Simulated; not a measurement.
# Ba2Ni2F8, r2SCAN: a self-consistent calculation at fixed positions

Program: an electronic-structure code (development build), plane waves with its own PAW datasets. The cell is strained, with displaced atoms. It was generated, and needn't be a real material.

## Input

Lengths are in Å, energies in eV and positions fractional. Keys for the starting density, mixing and convergence are left out.

```yaml
crystal:
  lattice:
    - [4.202827, 0.001005, -0.000353]
    - [2.099663, -7.31496, -0.001046]
    - [0.000492, -0.000697, -5.86924]
  atoms:
    - { symbol: Ba, position: [0.197881, 0.683289, 0.252165] }
    - { symbol: Ba, position: [0.841895, 0.285582, 0.725003] }
    - { symbol: Ni, position: [0.429853, 0.171925, 0.268463] }
    - { symbol: Ni, position: [0.567289, 0.841621, 0.809993] }
    - { symbol: F, position: [0.255589, 0.393502, 0.485481] }
    - { symbol: F, position: [0.677838, 0.600769, 0.964477] }
    - { symbol: F, position: [0.324617, 0.365744, 0.008884] }
    - { symbol: F, position: [0.651348, 0.662915, 0.541916] }
    - { symbol: F, position: [0.481858, 0.967108, 0.115222] }
    - { symbol: F, position: [0.528018, 0.06375, 0.549977] }
    - { symbol: F, position: [0.883928, 0.16685, 0.271084] }
    - { symbol: F, position: [0.143735, 0.818532, 0.757704] }
kpoints:
  mp_grid: { grid: [5, 3, 3], shift: [0.0, 0.5, 0.5] }
magnetization:
  spin_polarized: false
scf:
  occupations: { method: gaussian, width: 0.0562 }
  lower_state_search: "off"
hamiltonian:
  pseudopotentials: { kind: paw }
  xc: r2scan
basis:
  ecutwfc: 500
```

## Result

- Free energy: -30108.1580 eV per cell, -2509.0132 eV per atom (its zero depends on the PAW datasets)
- Energy extrapolated to zero smearing: -30108.1511 eV per cell
- Valence electrons: 112
- k-points at the start of the run: 23
- Spin: not polarised

Electrons near each atom are the smooth valence density's integral over a sphere (radii in Å: Ba 1.40, Ni 1.38, F 0.96). The spheres may overlap, only waves up to 11 Å⁻¹ are summed, and the values aren't ionic charges.

| Atom | Electrons |
|---|---|
| Ba 1 | 7.34 |
| Ba 2 | 7.32 |
| Ni 3 | 18.26 |
| Ni 4 | 17.60 |
| F 5 | 6.75 |
| F 6 | 6.74 |
| F 7 | 6.72 |
| F 8 | 6.73 |
| F 9 | 6.79 |
| F 10 | 6.75 |
| F 11 | 6.72 |
| F 12 | 6.71 |

Long-wave Fourier components of the smooth valence density, as its integral over the cell times exp(-iG·r), in electrons:

| h k l | d, Å | Re | Im |
|---|---|---|---|
| 0 1 0 | 7.316 | 12.3 | -1.62 |
| 0 0 1 | 5.869 | 1.07 | -1.13 |
| 0 1 1 | 4.579 | -27.0 | 6.71 |
| 0 1 -1 | 4.577 | 27.4 | 11.6 |
| 1 0 0 | 4.040 | -35.8 | -2.29 |
| 1 1 0 | 4.039 | -25.8 | 0.50 |
| 0 2 0 | 3.658 | -18.9 | -2.06 |
| 1 0 1 | 3.328 | -18.7 | 2.87 |
| 1 0 -1 | 3.328 | 9.57 | -0.35 |
| 1 1 1 | 3.328 | 18.1 | -5.18 |
| 1 1 -1 | 3.327 | -20.1 | -9.01 |
| 1 -1 0 | 3.184 | -5.18 | 4.91 |
| 1 2 0 | 3.183 | 10.1 | 2.43 |
| 0 2 1 | 3.105 | -28.3 | 10.0 |

This state isn't known to be the ground state.
